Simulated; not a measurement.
# Cs2Sb2O4, PBE: a self-consistent calculation at fixed positions

Program: an electronic-structure code (development build), plane waves with its own PAW datasets. The cell is strained, with displaced atoms. It was generated, and needn't be a real material. It carries a charge of +1 e.

## Input

Lengths are in Å, energies in eV and positions fractional. Keys for the starting density, mixing and convergence are left out.

```yaml
crystal:
  lattice:
    - [3.803608, 5.064254, -0.245517]
    - [4.069806, -5.284959, 0.010766]
    - [3.00065, 0.043885, -4.849882]
  atoms:
    - { symbol: Cs, position: [0.663229, 0.356646, 0.749619], spin: 0.125 }
    - { symbol: Cs, position: [0.353289, 0.65446, 0.251642], spin: 0.125 }
    - { symbol: Sb, position: [0.071736, 0.906278, 0.763006], spin: 0.125 }
    - { symbol: Sb, position: [0.913279, 0.090499, 0.234474], spin: 0.125 }
    - { symbol: O, position: [0.777668, 0.864315, 0.709528], spin: 0.125 }
    - { symbol: O, position: [0.139675, 0.223698, 0.787535], spin: 0.125 }
    - { symbol: O, position: [0.233601, 0.136177, 0.280231], spin: 0.125 }
    - { symbol: O, position: [0.885216, 0.787235, 0.190311], spin: 0.125 }
kpoints:
  mp_grid: { grid: [4, 3, 4], shift: [0.5, 0.5, 0.5] }
magnetization:
  spin_polarized: true
scf:
  occupations: { method: fermi_dirac, width: 0.0722 }
hamiltonian:
  pseudopotentials: { kind: paw }
  xc: pbe
basis:
  ecutwfc: 420
total_charge: 1.0
```

## Result

- Free energy: -26587.0765 eV per cell, -3323.3846 eV per atom (its zero depends on the PAW datasets)
- Energy extrapolated to zero smearing: -26587.0465 eV per cell
- Valence electrons: 71
- k-points at the start of the run: 24
- Spin: collinear, with every site's spin moment under 0.01 μB

Electrons near each atom are the smooth valence density's integral over a sphere (radii in Å: Cs 1.40, Sb 1.40, O 0.95). The spheres may overlap, only waves up to 11 Å⁻¹ are summed, and the values aren't ionic charges.

| Atom | Electrons |
|---|---|
| Cs 1 | 6.68 |
| Cs 2 | 6.68 |
| Sb 3 | 13.22 |
| Sb 4 | 13.03 |
| O 5 | 5.61 |
| O 6 | 5.58 |
| O 7 | 5.52 |
| O 8 | 5.62 |

Long-wave Fourier components of the smooth valence density, as the integral over the cell of the density times exp(-iG·r), in electrons:

| h k l | d, Å | Re | Im |
|---|---|---|---|
| 0 1 0 | 5.731 | 22.8 | 0.37 |
| 1 0 0 | 5.361 | 23.6 | 0.67 |
| 1 -1 0 | 5.163 | 26.0 | -0.25 |
| 0 1 1 | 4.912 | -0.39 | -0.48 |
| 1 0 1 | 4.912 | 2.26 | 1.21 |
| 0 0 1 | 4.753 | 2.79 | 0.17 |
| 1 1 1 | 3.882 | 0.77 | -0.30 |
| 1 -1 1 | 3.594 | 16.2 | 0.63 |
| 1 -1 -1 | 3.408 | -12.3 | -1.46 |
| 1 1 0 | 3.280 | 14.2 | 1.29 |
| 0 2 1 | 3.170 | -30.3 | -0.25 |
| 1 -2 0 | 3.144 | 10.0 | -0.20 |
| 0 1 -1 | 3.043 | 3.67 | 0.83 |
| 2 0 1 | 3.040 | 29.4 | 0.25 |

This state isn't known to be the ground state.
